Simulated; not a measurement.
# ReB6K, revPBE: a self-consistent calculation at fixed positions

Program: an electronic-structure code (development build), plane waves with its own PAW datasets. The cell is a crystal's, with a point defect. It was generated, and needn't be a real material.

## Input

Lengths are in Å, energies in eV and positions fractional. Keys for the starting density, mixing and convergence are left out.

```yaml
crystal:
  lattice:
    - [0.170269, 3.96678, 4.033537]
    - [4.011763, 0.153072, 4.050735]
    - [4.149056, 4.121271, 0.015778]
  atoms:
    - { symbol: Re, position: [0.974205, 0.993023, 0.003931] }
    - { symbol: B, position: [0.789658, 0.209083, 0.250445] }
    - { symbol: B, position: [0.232235, 0.787548, 0.228935] }
    - { symbol: B, position: [0.199322, 0.743133, 0.799255] }
    - { symbol: B, position: [0.780277, 0.230393, 0.748037] }
    - { symbol: B, position: [0.21452, 0.219459, 0.771123] }
    - { symbol: B, position: [0.730959, 0.761966, 0.24883] }
    - { symbol: K, position: [0.758125, 0.743903, 0.75989] }
kpoints:
  mp_grid: { grid: [4, 4, 4], shift: [0.0, 0.5, 0.0] }
magnetization:
  spin_polarized: false
scf:
  occupations: { method: fermi_dirac, width: 0.0219 }
  lower_state_search: "off"
hamiltonian:
  pseudopotentials: { kind: paw }
  xc: revpbe
basis:
  ecutwfc: 420
```

## Result

- Free energy: -13338.4171 eV per cell, -1667.3021 eV per atom (its zero depends on the PAW datasets)
- Energy extrapolated to zero smearing: -13338.4151 eV per cell
- Valence electrons: 42
- k-points at the start of the run: 32
- Spin: not polarised

Electrons near each atom are the smooth valence density's integral over a sphere (radii in Å: Re 1.40, B 1.15, K 1.40). The spheres may overlap, only waves up to 11 Å⁻¹ are summed, and the values aren't ionic charges.

| Atom | Electrons |
|---|---|
| Re 1 | 15.60 |
| B 2 | 2.61 |
| B 3 | 2.52 |
| B 4 | 2.77 |
| B 5 | 2.81 |
| B 6 | 2.64 |
| B 7 | 2.52 |
| K 8 | 8.08 |

Long-wave Fourier components of the smooth valence density, as its integral over the cell times exp(-iG·r), in electrons:

| h k l | d, Å | Re | Im |
|---|---|---|---|
| 1 1 1 | 4.747 | 11.4 | -4.63 |
| 0 0 1 | 4.723 | 13.1 | 6.47 |
| 0 1 0 | 4.508 | 12.7 | 7.21 |
| 1 0 0 | 4.482 | 13.3 | 8.54 |
| 1 1 0 | 4.034 | 8.01 | 1.80 |
| 0 1 1 | 3.986 | 8.18 | 0.44 |
| 1 0 1 | 3.959 | 7.99 | 2.06 |
| 1 1 2 | 2.924 | 10.8 | 1.09 |
| 1 2 1 | 2.847 | 10.5 | 0.53 |
| 0 1 -1 | 2.827 | 10.5 | 1.71 |
| 2 1 1 | 2.824 | 10.1 | 1.63 |
| 1 0 -1 | 2.824 | 10.6 | 0.32 |
| 1 -1 0 | 2.706 | 10.3 | 0.90 |
| 1 2 2 | 2.463 | 6.42 | 5.34 |

This state isn't known to be the ground state.
